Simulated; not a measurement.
# Fe6P6Sc, a composed functional: a self-consistent calculation at fixed positions

Program: an electronic-structure code (development build), plane waves with its own PAW datasets. The cell is a known structure type with other elements put in, at an estimated volume. It was generated, and needn't be a real material.

## Input

Lengths are in Å, energies in eV and positions fractional. Keys for the starting density, mixing and convergence are left out.

```yaml
crystal:
  lattice:
    - [0.0, 0.0, 4.951751]
    - [4.16732, -4.25728, 2.475875]
    - [4.16732, 4.25728, -2.475875]
  atoms:
    - { symbol: Fe, position: [0.5, 0.757, 0.757] }
    - { symbol: Fe, position: [0.5, 0.243, 0.243] }
    - { symbol: P, position: [0.335, 0.165, 0.835] }
    - { symbol: P, position: [0.665, 0.835, 0.165] }
    - { symbol: P, position: [0.0, 0.336, 0.336] }
    - { symbol: P, position: [0.0, 0.664, 0.664] }
    - { symbol: Sc, position: [0.0, 0.0, 0.0] }
    - { symbol: P, position: [0.345, 0.655, 0.345] }
    - { symbol: P, position: [0.655, 0.345, 0.655] }
    - { symbol: Fe, position: [0.5, 0.0, 0.5] }
    - { symbol: Fe, position: [0.0, 0.0, 0.5] }
    - { symbol: Fe, position: [0.5, 0.5, 0.0] }
    - { symbol: Fe, position: [0.0, 0.5, 0.0] }
kpoints:
  mp_grid: { grid: [4, 3, 3], shift: [0.0, 0.0, 0.0] }
magnetization:
  spin_polarized: false
scf:
  occupations: { method: fermi_dirac }
  lower_state_search: "off"
hamiltonian:
  pseudopotentials: { kind: paw }
  xc:
    exchange: { pbe: { weight: 1.0, kappa: 0.904, mu: 0.234 } }
    correlation: { pbe: { weight: 1.0, beta: 0.0751 } }
basis:
  ecutwfc: 420
```

## Result

- Free energy: -33602.2645 eV per cell, -2584.7896 eV per atom (its zero depends on the PAW datasets)
- Energy extrapolated to zero smearing: -33601.9140 eV per cell
- Valence electrons: 137
- k-points at the start of the run: 14
- Spin: not polarised

Electrons near each atom are the smooth valence density's integral over a sphere (radii in Å: Fe 1.40, P 1.39, Sc 1.40). The spheres may overlap, only waves up to 11 Å⁻¹ are summed, and the values aren't ionic charges.

| Atom | Electrons |
|---|---|
| Fe 1 | 16.09 |
| Fe 2 | 16.09 |
| P 3 | 4.66 |
| P 4 | 4.66 |
| P 5 | 4.51 |
| P 6 | 4.51 |
| Sc 7 | 9.56 |
| P 8 | 4.56 |
| P 9 | 4.56 |
| Fe 10 | 16.00 |
| Fe 11 | 16.00 |
| Fe 12 | 16.00 |
| Fe 13 | 16.00 |

Long-wave Fourier components of the smooth valence density, as its integral over the cell times exp(-iG·r), in electrons:

| h k l | d, Å | Re | Im |
|---|---|---|---|
| 0 0 1 | 5.956 | 6.22 | 0.00 |
| 0 1 0 | 5.956 | 6.22 | 0.00 |
| 1 0 0 | 4.280 | -19.2 | 0.00 |
| 1 1 -1 | 4.280 | -19.2 | 0.00 |
| 0 1 -1 | 4.257 | -17.8 | 0.00 |
| 1 0 -1 | 4.257 | 3.77 | 0.00 |
| 1 1 0 | 4.257 | 3.77 | 0.00 |
| 0 1 1 | 4.167 | -62.9 | 0.00 |
| 1 1 -2 | 3.010 | 3.88 | 0.00 |
| 1 2 -1 | 3.010 | 3.88 | 0.00 |
| 1 0 1 | 3.010 | 3.88 | 0.00 |
| 1 -1 0 | 3.010 | 3.88 | 0.00 |
| 1 0 -2 | 2.986 | 23.8 | 0.00 |
| 1 2 0 | 2.986 | 23.8 | 0.00 |

This state isn't known to be the ground state.
